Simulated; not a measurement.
# Si2Cu2Lu2, HSE06: a self-consistent calculation at fixed positions

Program: an electronic-structure code (development build), plane waves with its own PAW datasets. The cell is strained, with displaced atoms. It was generated, and needn't be a real material.

## Input

Lengths are in Å, energies in eV and positions fractional. Keys for the starting density, mixing and convergence are left out.

```yaml
crystal:
  lattice:
    - [2.079527, 3.587306, 0.002863]
    - [-2.089769, 3.593219, 0.021222]
    - [-0.031294, 0.023703, 7.02369]
  atoms:
    - { symbol: Si, position: [0.338482, 0.302214, 0.764734] }
    - { symbol: Si, position: [0.642181, 0.755428, 0.225295] }
    - { symbol: Cu, position: [0.299089, 0.337684, 0.274747] }
    - { symbol: Cu, position: [0.662625, 0.680523, 0.748027] }
    - { symbol: Lu, position: [0.997435, 0.981847, 0.985095] }
    - { symbol: Lu, position: [0.945302, 0.025509, 0.515875] }
kpoints:
  mp_grid: { grid: [3, 3, 2], shift: [0, 0, 0] }
magnetization:
  spin_polarized: false
scf:
  occupations: { method: fermi_dirac }
hamiltonian:
  pseudopotentials: { kind: paw }
  xc: hse06
basis:
  ecutwfc: 420
```

## Result

The hybrid ran on the mesh above. Its free energy and density were then corrected to a 5×5×3 mesh, by adding the change that a PBE run showed between the two meshes.

- Free energy: -43988.2126 eV per cell, -7331.3688 eV per atom (its zero depends on the PAW datasets)
- Valence electrons: 96
- k-points at the start of the run: 10
- Spin: not polarised

Electrons near each atom are the smooth valence density's integral over a sphere (radii in Å: Si 1.40, Cu 1.40, Lu 1.40). The spheres may overlap, only waves up to 11 Å⁻¹ are summed, and the values aren't ionic charges.

| Atom | Electrons |
|---|---|
| Si 1 | 3.64 |
| Si 2 | 3.59 |
| Cu 3 | 18.85 |
| Cu 4 | 18.93 |
| Lu 5 | 22.97 |
| Lu 6 | 22.87 |

Long-wave Fourier components of the smooth valence density, as the integral over the cell of the density times exp(-iG·r), in electrons:

| h k l | d, Å | Re | Im |
|---|---|---|---|
| 0 0 1 | 7.023 | -2.18 | 4.65 |
| 0 1 0 | 3.610 | 22.1 | 0.07 |
| 1 0 0 | 3.601 | 21.7 | 4.98 |
| 1 1 0 | 3.590 | 15.8 | 5.04 |
| 0 0 2 | 3.512 | 3.09 | 3.96 |
| 0 1 1 | 3.225 | -22.2 | 11.1 |
| 1 0 -1 | 3.210 | 27.2 | -3.69 |
| 1 1 1 | 3.205 | 23.0 | 2.44 |
| 1 0 1 | 3.199 | -23.8 | -3.44 |
| 0 1 -1 | 3.196 | 25.0 | 2.43 |
| 1 1 -1 | 3.188 | -19.9 | -7.56 |
| 0 1 2 | 2.531 | 45.5 | -4.14 |
| 1 0 -2 | 2.519 | 35.2 | 7.05 |
| 1 1 2 | 2.519 | 42.7 | 3.48 |

This state isn't known to be the ground state.
